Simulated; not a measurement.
# LiOF6, r2SCAN: a self-consistent calculation at fixed positions

Program: an electronic-structure code (development build), plane waves with its own PAW datasets. The cell is a known structure type with other elements put in, at an estimated volume. It was generated, and needn't be a real material.

## Input

Lengths are in Å, energies in eV and positions fractional. Keys for the starting density, mixing and convergence are left out.

```yaml
crystal:
  lattice:
    - [2.444449, 4.23391, 0.0]
    - [-2.444449, 4.23391, 0.0]
    - [-2.444449, 1.4113, 4.387131]
  atoms:
    - { symbol: Li, position: [0.5, 0.0, 0.5] }
    - { symbol: O, position: [0.0, 0.0, 0.0] }
    - { symbol: F, position: [0.238, 0.1248, 0.7609] }
    - { symbol: F, position: [0.6372, 0.4771, 0.7609] }
    - { symbol: F, position: [0.8857, 0.8763, 0.7609] }
    - { symbol: F, position: [0.762, 0.8752, 0.2391] }
    - { symbol: F, position: [0.3628, 0.5229, 0.2391] }
    - { symbol: F, position: [0.1143, 0.1237, 0.2391] }
kpoints:
  mp_grid: { grid: [5, 5, 4], shift: [0.0, 0.0, 0.0] }
magnetization:
  spin_polarized: false
scf:
  occupations: { method: fermi_dirac }
  lower_state_search: "off"
hamiltonian:
  pseudopotentials: { kind: paw }
  xc: r2scan
basis:
  ecutwfc: 500
```

## Result

- Free energy: -5614.2306 eV per cell, -701.7788 eV per atom (its zero depends on the PAW datasets)
- Energy extrapolated to zero smearing: -5614.0867 eV per cell
- Valence electrons: 51
- k-points at the start of the run: 51
- Spin: not polarised

Electrons near each atom are the smooth valence density's integral over a sphere (radii in Å: Li 1.40, O 0.95, F 0.96). The spheres may overlap, only waves up to 11 Å⁻¹ are summed, and the values aren't ionic charges.

| Atom | Electrons |
|---|---|
| Li 1 | 3.68 |
| O 2 | 4.99 |
| F 3 | 6.47 |
| F 4 | 6.47 |
| F 5 | 6.47 |
| F 6 | 6.47 |
| F 7 | 6.47 |
| F 8 | 6.47 |

Long-wave Fourier components of the smooth valence density, as its integral over the cell times exp(-iG·r), in electrons:

| h k l | d, Å | Re | Im |
|---|---|---|---|
| 0 0 1 | 4.387 | 5.16 | 0.00 |
| 0 1 1 | 4.030 | 4.63 | 0.00 |
| 1 0 0 | 4.030 | 4.63 | 0.00 |
| 1 1 0 | 4.030 | 4.63 | 0.00 |
| 1 0 -1 | 3.561 | 11.2 | 0.00 |
| 0 1 0 | 3.561 | 11.2 | 0.00 |
| 1 1 1 | 3.561 | 11.2 | 0.00 |
| 0 1 2 | 2.598 | 1.14 | 0.00 |
| 1 0 1 | 2.598 | 1.14 | 0.00 |
| 1 1 -1 | 2.598 | 1.14 | 0.00 |
| 1 -1 -1 | 2.444 | -8.09 | 0.00 |
| 1 2 1 | 2.444 | -8.09 | 0.00 |
| 2 1 0 | 2.444 | -8.09 | 0.00 |
| 1 0 -2 | 2.236 | 0.40 | 0.00 |

This state isn't known to be the ground state.
